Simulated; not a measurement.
# O8PrRh4Ba2, revPBE: a self-consistent calculation at fixed positions

Program: an electronic-structure code (development build), plane waves with its own PAW datasets. The cell is a known structure type with other elements put in, at an estimated volume. It was generated, and needn't be a real material.

## Input

Lengths are in Å, energies in eV and positions fractional. Keys for the starting density, mixing and convergence are left out.

```yaml
crystal:
  lattice:
    - [-3.840426, 0.0, 0.0]
    - [0.0, -3.859195, 0.0]
    - [0.0, 1.929597, 13.494445]
  atoms:
    - { symbol: O, position: [0.5, 0.0552, 0.1104] }
    - { symbol: O, position: [0.5, 0.9448, 0.8896] }
    - { symbol: Pr, position: [0.5, 0.5, 0.0] }
    - { symbol: Rh, position: [0.0, 0.21338, 0.42676] }
    - { symbol: Rh, position: [0.0, 0.78662, 0.57324] }
    - { symbol: Rh, position: [0.0, 0.06426, 0.12852] }
    - { symbol: Rh, position: [0.0, 0.93574, 0.87148] }
    - { symbol: O, position: [0.0, 0.7179, 0.4358] }
    - { symbol: O, position: [0.0, 0.2821, 0.5642] }
    - { symbol: O, position: [0.0, 0.5549, 0.1098] }
    - { symbol: O, position: [0.0, 0.4451, 0.8902] }
    - { symbol: O, position: [0.0, 0.1461, 0.2922] }
    - { symbol: O, position: [0.0, 0.8539, 0.7078] }
    - { symbol: Ba, position: [0.5, 0.63625, 0.2725] }
    - { symbol: Ba, position: [0.5, 0.36375, 0.7275] }
kpoints:
  mp_grid: { grid: [5, 5, 2], shift: [0.5, 0.0, 0.0] }
magnetization:
  spin_polarized: false
scf:
  occupations: { method: methfessel_paxton, width: 0.0322 }
  lower_state_search: "off"
hamiltonian:
  pseudopotentials: { kind: paw }
  xc: revpbe
basis:
  ecutwfc: 420
```

## Result

- Free energy: -49035.9775 eV per cell, -3269.0652 eV per atom (its zero depends on the PAW datasets)
- Energy extrapolated to zero smearing: -49035.9765 eV per cell
- Valence electrons: 149
- k-points at the start of the run: 18
- Spin: not polarised

Electrons near each atom are the smooth valence density's integral over a sphere (radii in Å: O 0.95, Pr 1.40, Rh 1.40, Ba 1.40). The spheres may overlap, only waves up to 11 Å⁻¹ are summed, and the values aren't ionic charges.

| Atom | Electrons |
|---|---|
| O 1 | 5.80 |
| O 2 | 5.80 |
| Pr 3 | 10.55 |
| Rh 4 | 17.31 |
| Rh 5 | 17.31 |
| Rh 6 | 17.00 |
| Rh 7 | 17.00 |
| O 8 | 5.84 |
| O 9 | 5.84 |
| O 10 | 5.79 |
| O 11 | 5.79 |
| O 12 | 5.77 |
| O 13 | 5.77 |
| Ba 14 | 7.45 |
| Ba 15 | 7.45 |

Long-wave Fourier components of the smooth valence density, as its integral over the cell times exp(-iG·r), in electrons:

| h k l | d, Å | Re | Im |
|---|---|---|---|
| 0 0 1 | 13.494 | 7.17 | 0.00 |
| 0 0 2 | 6.747 | 15.1 | 0.00 |
| 0 0 3 | 4.498 | -18.3 | 0.00 |
| 1 0 0 | 3.840 | 52.8 | 0.00 |
| 0 1 0 | 3.820 | 19.0 | 0.00 |
| 0 1 -1 | 3.820 | 19.0 | 0.00 |
| 1 0 1 | 3.694 | -22.3 | 0.00 |
| 1 0 -1 | 3.694 | -22.3 | 0.00 |
| 0 1 1 | 3.547 | -9.88 | 0.00 |
| 0 1 -2 | 3.547 | -9.88 | 0.00 |
| 0 0 4 | 3.374 | -29.0 | 0.00 |
| 1 0 2 | 3.338 | 12.6 | 0.00 |
| 1 0 -2 | 3.338 | 12.6 | 0.00 |
| 0 1 -3 | 3.139 | -0.98 | 0.00 |

This state isn't known to be the ground state.
